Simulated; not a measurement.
# O2LiTi, r2SCANh: a self-consistent calculation at fixed positions

Program: an electronic-structure code (development build), plane waves with its own PAW datasets. The cell is a known structure type with other elements put in, then strained and with its atoms displaced. It was generated, and needn't be a real material.

## Input

Lengths are in Å, energies in eV and positions fractional. Keys for the starting density, mixing and convergence are left out.

```yaml
crystal:
  lattice:
    - [2.908657, -0.030724, 0.010968]
    - [-1.480936, 2.663189, 0.028986]
    - [0.035925, -1.699215, 4.859277]
  atoms:
    - { symbol: O, position: [0.239276, 0.478564, 0.730953] }
    - { symbol: O, position: [0.797961, 0.489653, 0.282196] }
    - { symbol: Li, position: [0.016978, 0.026971, 0.026625] }
    - { symbol: Ti, position: [0.492332, 0.042379, 0.542083], spin: 1.0 }
kpoints:
  mp_grid: { grid: [7, 7, 4], shift: [0, 0, 0] }
magnetization:
  spin_polarized: true
scf:
  occupations: { method: fermi_dirac }
hamiltonian:
  pseudopotentials: { kind: paw }
  xc: r2scanh
basis:
  ecutwfc: 500
```

## Result

- Free energy: -3851.4086 eV per cell, -962.8522 eV per atom (its zero depends on the PAW datasets)
- Energy extrapolated to zero smearing: -3851.4080 eV per cell
- Valence electrons: 27
- k-points at the start of the run: 99
- Spin: collinear
- Total spin moment of the cell: about 1.0 μB

Electrons near each atom are the smooth valence density's integral over a sphere (radii in Å: O 0.95, Li 1.40, Ti 1.40). The spheres may overlap, only waves up to 11 Å⁻¹ are summed, and the values aren't ionic charges. The spin moments are the program's own, from other spheres that don't overlap.

| Atom | Electrons | Spin moment, μB |
|---|---|---|
| O 1 | 5.88 | 0.02 |
| O 2 | 5.76 | 0.02 |
| Li 3 | 3.19 | 0.00 |
| Ti 4 | 11.82 | 0.61 |

Long-wave Fourier components of the smooth valence density, as the integral over the cell of the density times exp(-iG·r), in electrons:

| h k l | d, Å | Re | Im |
|---|---|---|---|
| 0 0 1 | 4.881 | -8.65 | 2.10 |
| 0 1 -1 | 2.592 | -3.68 | 0.15 |
| 1 -1 0 | 2.535 | -5.46 | -1.58 |
| 0 1 0 | 2.510 | -0.21 | -2.76 |
| 1 0 0 | 2.498 | -2.99 | -0.66 |
| 0 0 2 | 2.440 | -0.48 | -3.07 |
| 1 -1 1 | 2.422 | 0.60 | 2.03 |
| 1 0 -1 | 2.374 | -0.31 | 2.49 |
| 0 1 -2 | 2.118 | 12.8 | 2.77 |
| 1 -1 -1 | 2.110 | 12.4 | 2.05 |
| 1 0 1 | 2.099 | 12.6 | -2.48 |
| 0 1 1 | 1.990 | -1.64 | 2.04 |
| 1 -1 2 | 1.927 | -0.63 | -0.23 |
| 1 0 -2 | 1.895 | -1.50 | -2.09 |

This state isn't known to be the ground state. A hybrid can settle in a wrong state on a partly filled d or f shell, so these values are doubtful.
